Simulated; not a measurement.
# CuC2N2S2, PBEsol with spin-orbit coupling: a self-consistent calculation at fixed positions

Program: an electronic-structure code (development build), plane waves with its own PAW datasets. The cell is strained, with displaced atoms. It was generated, and needn't be a real material.

## Input

Lengths are in Å, energies in eV and positions fractional. Keys for the starting density, mixing and convergence are left out.

```yaml
crystal:
  lattice:
    - [3.827232, -0.048569, -0.002297]
    - [1.558559, 5.130652, 0.06343]
    - [0.492246, 1.16475, 5.816635]
  atoms:
    - { symbol: Cu, position: [0.008241, 0.00358, 0.993167], spin: 1, spin_axis: [0.0827, 0.19567, 0.97718] }
    - { symbol: C, position: [0.222216, 0.512021, 0.785145] }
    - { symbol: C, position: [0.772408, 0.490961, 0.214419] }
    - { symbol: "N", position: [0.838853, 0.288429, 0.157129] }
    - { symbol: "N", position: [0.16225, 0.707428, 0.842401] }
    - { symbol: S, position: [0.327323, 0.232687, 0.71684] }
    - { symbol: S, position: [0.67466, 0.77552, 0.284343] }
kpoints:
  mp_grid: { grid: [5, 4, 3], shift: [0.0, 0.0, 0.5] }
magnetization:
  noncollinear: true
  spin_orbit: true
scf:
  occupations: { method: fermi_dirac }
hamiltonian:
  pseudopotentials: { kind: paw_fr }
  xc: pbesol
basis:
  ecutwfc: 420
```

## Result

- Free energy: -9606.7731 eV per cell, -1372.3962 eV per atom (its zero depends on the PAW datasets)
- Energy extrapolated to zero smearing: -9606.7347 eV per cell
- Valence electrons: 49
- k-points at the start of the run: 60
- Spin: spinor wavefunctions
- Total spin moment of the cell: about (0.0, 0.1, 0.5) μB

Electrons near each atom are the smooth valence density's integral over a sphere (radii in Å: Cu 1.40, C 1.06, N 1.02, S 1.32). The spheres may overlap, only waves up to 11 Å⁻¹ are summed, and the values aren't ionic charges. The spin moments are the program's own, under a smooth weight round each atom that overlaps its neighbours', so an atom can show some of a neighbour's spin and they needn't add up to the total.

| Atom | Electrons | Spin moment (x, y, z), μB |
|---|---|---|
| Cu 1 | 18.88 | 0.02, 0.05, 0.26 |
| C 2 | 5.11 | 0.00, 0.01, 0.03 |
| C 3 | 4.91 | 0.00, 0.01, 0.03 |
| N 4 | 5.36 | 0.01, 0.01, 0.07 |
| N 5 | 5.45 | 0.01, 0.01, 0.07 |
| S 6 | 5.78 | 0.01, 0.01, 0.06 |
| S 7 | 5.69 | 0.01, 0.01, 0.06 |

Long-wave Fourier components of the smooth valence density, as the integral over the cell of the density times exp(-iG·r), in electrons:

| h k l | d, Å | Re | Im |
|---|---|---|---|
| 0 0 1 | 5.802 | 21.8 | 0.77 |
| 0 1 0 | 5.036 | 9.62 | -0.39 |
| 0 1 1 | 4.272 | 14.3 | 0.01 |
| 1 0 0 | 3.675 | 17.4 | -0.82 |
| 0 1 -1 | 3.461 | 13.1 | -0.78 |
| 1 1 0 | 3.441 | 14.0 | -0.89 |
| 1 1 1 | 3.193 | 7.77 | -0.49 |
| 1 0 1 | 3.132 | 31.4 | -0.11 |
| 1 0 -1 | 3.079 | 3.25 | -1.44 |
| 0 0 2 | 2.901 | 3.37 | 1.26 |
| 0 1 2 | 2.778 | 10.2 | 0.85 |
| 1 1 -1 | 2.771 | 26.2 | -1.62 |
| 1 -1 0 | 2.650 | 10.4 | -0.26 |
| 0 2 0 | 2.518 | 8.12 | -0.62 |

This state isn't known to be the ground state.
